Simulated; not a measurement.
# MoCl6K2, r2SCAN: a self-consistent calculation at fixed positions

Program: an electronic-structure code (development build), plane waves with its own PAW datasets. The cell is strained, with displaced atoms. It was generated, and needn't be a real material.

## Input

Lengths are in Å, energies in eV and positions fractional. Keys for the starting density, mixing and convergence are left out.

```yaml
crystal:
  lattice:
    - [-0.003592, 4.915554, 4.916449]
    - [4.921505, -0.006457, 4.919314]
    - [4.919167, 4.916082, -0.00412]
  atoms:
    - { symbol: Mo, position: [0.999942, 0.996321, 0.015087] }
    - { symbol: Cl, position: [0.752554, 0.239334, 0.237358] }
    - { symbol: Cl, position: [0.225767, 0.758149, 0.240197] }
    - { symbol: Cl, position: [0.240432, 0.760197, 0.764428] }
    - { symbol: Cl, position: [0.765176, 0.244855, 0.756981] }
    - { symbol: Cl, position: [0.237885, 0.255436, 0.753048] }
    - { symbol: Cl, position: [0.749786, 0.781873, 0.232501] }
    - { symbol: K, position: [0.251132, 0.268836, 0.24269] }
    - { symbol: K, position: [0.742847, 0.734484, 0.761515] }
kpoints:
  mp_grid: { grid: [3, 3, 3], shift: [0.0, 0.0, 0.0] }
magnetization:
  spin_polarized: false
scf:
  occupations: { method: fermi_dirac, width: 0.0222 }
  lower_state_search: "off"
hamiltonian:
  pseudopotentials: { kind: paw }
  xc: r2scan
basis:
  ecutwfc: 500
```

## Result

- Free energy: -14567.7232 eV per cell, -1618.6359 eV per atom (its zero depends on the PAW datasets)
- Energy extrapolated to zero smearing: -14567.7093 eV per cell
- Valence electrons: 74
- k-points at the start of the run: 14
- Spin: not polarised

Electrons near each atom are the smooth valence density's integral over a sphere (radii in Å: Mo 1.40, Cl 1.28, K 1.40). The spheres may overlap, only waves up to 11 Å⁻¹ are summed, and the values aren't ionic charges.

| Atom | Electrons |
|---|---|
| Mo 1 | 12.77 |
| Cl 2 | 6.30 |
| Cl 3 | 6.33 |
| Cl 4 | 6.26 |
| Cl 5 | 6.25 |
| Cl 6 | 6.24 |
| Cl 7 | 6.30 |
| K 8 | 7.79 |
| K 9 | 7.79 |

Long-wave Fourier components of the smooth valence density, as its integral over the cell times exp(-iG·r), in electrons:

| h k l | d, Å | Re | Im |
|---|---|---|---|
| 0 1 0 | 5.686 | 12.0 | 0.08 |
| 0 0 1 | 5.682 | 14.6 | -0.91 |
| 1 0 0 | 5.682 | 13.3 | 0.08 |
| 1 1 1 | 5.676 | 16.0 | -0.70 |
| 0 1 1 | 4.922 | 8.01 | -1.20 |
| 1 1 0 | 4.920 | 8.10 | 1.46 |
| 1 0 1 | 4.919 | 8.07 | -0.41 |
| 1 -1 0 | 3.482 | 11.5 | 0.93 |
| 0 1 -1 | 3.481 | 11.5 | 2.66 |
| 1 0 -1 | 3.480 | 11.5 | 1.19 |
| 1 2 1 | 3.479 | 11.6 | 0.66 |
| 1 1 2 | 3.477 | 11.7 | -1.97 |
| 2 1 1 | 3.476 | 11.7 | -0.64 |
| 0 2 1 | 2.969 | 8.44 | -0.56 |

This state isn't known to be the ground state.
